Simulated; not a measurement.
# Si2Se4Co, PBE with spin-orbit coupling: a self-consistent calculation at fixed positions

Program: an electronic-structure code (development build), plane waves with its own PAW datasets. The cell is a known structure type with other elements put in, at an estimated volume. It was generated, and needn't be a real material.

## Input

Lengths are in Å, energies in eV and positions fractional. Keys for the starting density, mixing and convergence are left out.

```yaml
crystal:
  lattice:
    - [0.0, 5.07104, 0.0]
    - [5.07104, 0.0, 0.0]
    - [2.53552, 2.53552, -4.905271]
  atoms:
    - { symbol: Si, position: [0.75, 0.25, 0.5] }
    - { symbol: Se, position: [0.3738, 0.4384, 0.7104] }
    - { symbol: Se, position: [0.5616, 0.0842, 0.2896] }
    - { symbol: Se, position: [0.9158, 0.8512, 0.7104] }
    - { symbol: Se, position: [0.1488, 0.6262, 0.2896] }
    - { symbol: Si, position: [0.5, 0.5, 0.0] }
    - { symbol: Co, position: [0.0, 0.0, 0.0], spin: 3, spin_axis: [0.41729, 0.41729, -0.8073] }
kpoints:
  mp_grid: { grid: [4, 4, 4], shift: [0.0, 0.0, 0.5] }
magnetization:
  noncollinear: true
  spin_orbit: true
scf:
  occupations: { method: fermi_dirac, width: 0.0893 }
hamiltonian:
  pseudopotentials: { kind: paw_fr }
  xc: pbe
basis:
  ecutwfc: 420
```

## Result

- Free energy: -28274.2559 eV per cell, -4039.1794 eV per atom (its zero depends on the PAW datasets)
- Energy extrapolated to zero smearing: -28274.2045 eV per cell
- Valence electrons: 89
- k-points at the start of the run: 64
- Spin: spinor wavefunctions
- Total spin moment of the cell: about (0.1, 0.1, -1.0) μB

Electrons near each atom are the smooth valence density's integral over a sphere (radii in Å: Si 1.40, Se 1.40, Co 1.39). The spheres may overlap, only waves up to 11 Å⁻¹ are summed, and the values aren't ionic charges. The spin moments are the program's own, under a smooth weight round each atom that overlaps its neighbours', so an atom can show some of a neighbour's spin and they needn't add up to the total.

| Atom | Electrons | Spin moment (x, y, z), μB |
|---|---|---|
| Si 1 | 3.76 | -0.01, 0.00, 0.04 |
| Se 2 | 15.38 | 0.00, 0.00, -0.01 |
| Se 3 | 15.38 | 0.00, 0.00, -0.01 |
| Se 4 | 15.38 | 0.00, 0.00, -0.01 |
| Se 5 | 15.38 | 0.00, 0.00, -0.01 |
| Si 6 | 3.95 | 0.00, 0.00, 0.02 |
| Co 7 | 16.80 | 0.14, 0.10, -1.08 |

Long-wave Fourier components of the smooth valence density, as its integral over the cell times exp(-iG·r), in electrons:

| h k l | d, Å | Re | Im |
|---|---|---|---|
| 0 0 1 | 4.905 | 1.72 | 0.00 |
| 0 1 0 | 4.505 | 10.3 | 6.19 |
| 0 1 1 | 4.505 | 10.3 | -6.19 |
| 1 0 0 | 4.505 | 10.3 | -6.19 |
| 1 0 1 | 4.505 | 10.3 | 6.19 |
| 1 1 1 | 3.586 | 12.0 | 0.00 |
| 1 -1 0 | 3.586 | 12.0 | 0.00 |
| 1 1 0 | 2.895 | 14.6 | 39.3 |
| 1 1 2 | 2.895 | 14.6 | -39.3 |
| 1 -1 1 | 2.895 | 14.6 | 39.3 |
| 1 -1 -1 | 2.895 | 14.6 | -39.3 |
| 0 1 2 | 2.748 | 13.9 | -4.00 |
| 0 1 -1 | 2.748 | 13.9 | 4.00 |
| 1 0 2 | 2.748 | 13.9 | 4.00 |

This state isn't known to be the ground state.
